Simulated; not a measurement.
# Co3B2Ce, a composed functional: a self-consistent calculation at fixed positions

Program: an electronic-structure code (development build), plane waves with its own PAW datasets. The cell is strained, with displaced atoms. It was generated, and needn't be a real material.

## Input

Lengths are in Å, energies in eV and positions fractional. Keys for the starting density, mixing and convergence are left out.

```yaml
crystal:
  lattice:
    - [4.99249389, 0.0813826, 0.05664622]
    - [-2.42576762, 4.26538351, -0.09028207]
    - [0.0340034, -0.04294626, 3.04436626]
  atoms:
    - { symbol: Co, position: [0.49712319, 0.00163132, 0.51838152] }
    - { symbol: Co, position: [0.51384241, 0.49759496, 0.50747728] }
    - { symbol: Co, position: [0.99542045, 0.50255469, 0.49702941] }
    - { symbol: B, position: [0.32083737, 0.66096859, 0.00538391] }
    - { symbol: B, position: [0.66395214, 0.33055531, 0.9926917] }
    - { symbol: Ce, position: [0.00095069, 3.163e-05, 0.01823107] }
kpoints:
  mp_grid: { grid: [3, 3, 4], shift: [0, 0, 0] }
magnetization:
  spin_polarized: false
scf:
  occupations: { method: fermi_dirac }
hamiltonian:
  pseudopotentials: { kind: paw }
  xc:
    exchange: pbe
    correlation: pbe
    exx: [{ coeff: 0.21, omega: 0.42 }, { coeff: 0.058 }]
basis:
  ecutwfc: 420
```

## Result

The hybrid ran on the mesh above. Its free energy and density were then corrected to a 4×4×6 mesh, by adding the change that a PBE run showed between the two meshes.

- Free energy: -22264.5322 eV per cell, -3710.7554 eV per atom (its zero depends on the PAW datasets)
- Valence electrons: 69
- k-points at the start of the run: 19
- Spin: not polarised

Electrons near each atom are the smooth valence density's integral over a sphere (radii in Å: Co 1.39, B 1.15, Ce 1.40). The spheres may overlap, only waves up to 11 Å⁻¹ are summed, and the values aren't ionic charges.

| Atom | Electrons |
|---|---|
| Co 1 | 17.51 |
| Co 2 | 17.51 |
| Co 3 | 17.51 |
| B 4 | 2.95 |
| B 5 | 3.09 |
| Ce 6 | 9.41 |

Long-wave Fourier components of the smooth valence density, as its integral over the cell times exp(-iG·r), in electrons:

| h k l | d, Å | Re | Im |
|---|---|---|---|
| 1 0 0 | 4.380 | -9.21 | 1.30 |
| 0 1 0 | 4.303 | -9.42 | -0.19 |
| 1 -1 0 | 4.256 | -9.53 | -2.66 |
| 0 0 1 | 3.043 | -30.8 | 1.34 |
| 1 1 0 | 2.523 | -6.57 | -0.91 |
| 0 1 -1 | 2.519 | 13.4 | -0.58 |
| 1 -1 1 | 2.516 | 13.6 | 1.03 |
| 1 0 1 | 2.506 | 13.3 | -3.61 |
| 2 -1 0 | 2.495 | -6.36 | 1.95 |
| 1 0 -1 | 2.492 | 13.4 | 1.26 |
| 1 -2 0 | 2.452 | -6.59 | 1.54 |
| 0 1 1 | 2.451 | 13.3 | 0.73 |
| 1 -1 -1 | 2.436 | 12.8 | 2.81 |
| 2 0 0 | 2.190 | 31.9 | -0.95 |

This state isn't known to be the ground state.
